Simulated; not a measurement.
# F4Pt4O2, PBE: a self-consistent calculation at fixed positions

Program: an electronic-structure code (development build), plane waves with its own PAW datasets. The cell is a known structure type with other elements put in, at an estimated volume. It was generated, and needn't be a real material.

## Input

Lengths are in Å, energies in eV and positions fractional. Keys for the starting density, mixing and convergence are left out.

```yaml
crystal:
  lattice:
    - [4.696508, 2.897567, 0.0]
    - [4.696508, -2.897567, 0.0]
    - [0.0, 0.0, -5.144731]
  atoms:
    - { symbol: F, position: [0.322, 0.028, 0.656] }
    - { symbol: F, position: [0.678, 0.972, 0.156] }
    - { symbol: F, position: [0.972, 0.678, 0.656] }
    - { symbol: F, position: [0.028, 0.322, 0.156] }
    - { symbol: Pt, position: [0.342, 0.068, 0.334] }
    - { symbol: Pt, position: [0.658, 0.932, 0.834] }
    - { symbol: Pt, position: [0.932, 0.658, 0.334] }
    - { symbol: Pt, position: [0.068, 0.342, 0.834] }
    - { symbol: O, position: [0.256, 0.744, 0.77] }
    - { symbol: O, position: [0.744, 0.256, 0.27] }
kpoints:
  mp_grid: { grid: [4, 4, 4], shift: [0.0, 0.0, 0.5] }
magnetization:
  spin_polarized: false
scf:
  occupations: { method: fermi_dirac }
  lower_state_search: "off"
hamiltonian:
  pseudopotentials: { kind: paw }
  xc: pbe
basis:
  ecutwfc: 420
```

## Result

- Free energy: -54416.6235 eV per cell, -5441.6624 eV per atom (its zero depends on the PAW datasets)
- Energy extrapolated to zero smearing: -54416.4001 eV per cell
- Valence electrons: 112
- k-points at the start of the run: 14
- Spin: not polarised

Electrons near each atom are the smooth valence density's integral over a sphere (radii in Å: F 0.96, Pt 1.40, O 0.95). The spheres may overlap, only waves up to 11 Å⁻¹ are summed, and the values aren't ionic charges.

| Atom | Electrons |
|---|---|
| F 1 | 7.15 |
| F 2 | 7.15 |
| F 3 | 7.15 |
| F 4 | 7.15 |
| Pt 5 | 18.03 |
| Pt 6 | 18.03 |
| Pt 7 | 18.03 |
| Pt 8 | 18.03 |
| O 9 | 5.33 |
| O 10 | 5.33 |

Long-wave Fourier components of the smooth valence density, as its integral over the cell times exp(-iG·r), in electrons:

| h k l | d, Å | Re | Im |
|---|---|---|---|
| 0 1 0 | 4.932 | 16.9 | 0.00 |
| 1 0 0 | 4.932 | 16.9 | 0.00 |
| 1 1 0 | 4.697 | -51.9 | 0.00 |
| 0 1 1 | 3.560 | -7.26 | -8.55 |
| 0 1 -1 | 3.560 | 7.26 | -8.55 |
| 1 0 1 | 3.560 | 7.26 | 8.55 |
| 1 0 -1 | 3.560 | -7.26 | 8.55 |
| 1 -1 0 | 2.898 | -20.3 | 0.00 |
| 1 2 0 | 2.755 | -31.5 | 0.00 |
| 2 1 0 | 2.755 | -31.5 | 0.00 |
| 0 0 2 | 2.572 | -33.0 | 17.0 |
| 1 -1 1 | 2.525 | -16.3 | 28.4 |
| 1 -1 -1 | 2.525 | 16.3 | 28.4 |
| 0 2 0 | 2.466 | -0.11 | 0.00 |

This state isn't known to be the ground state.
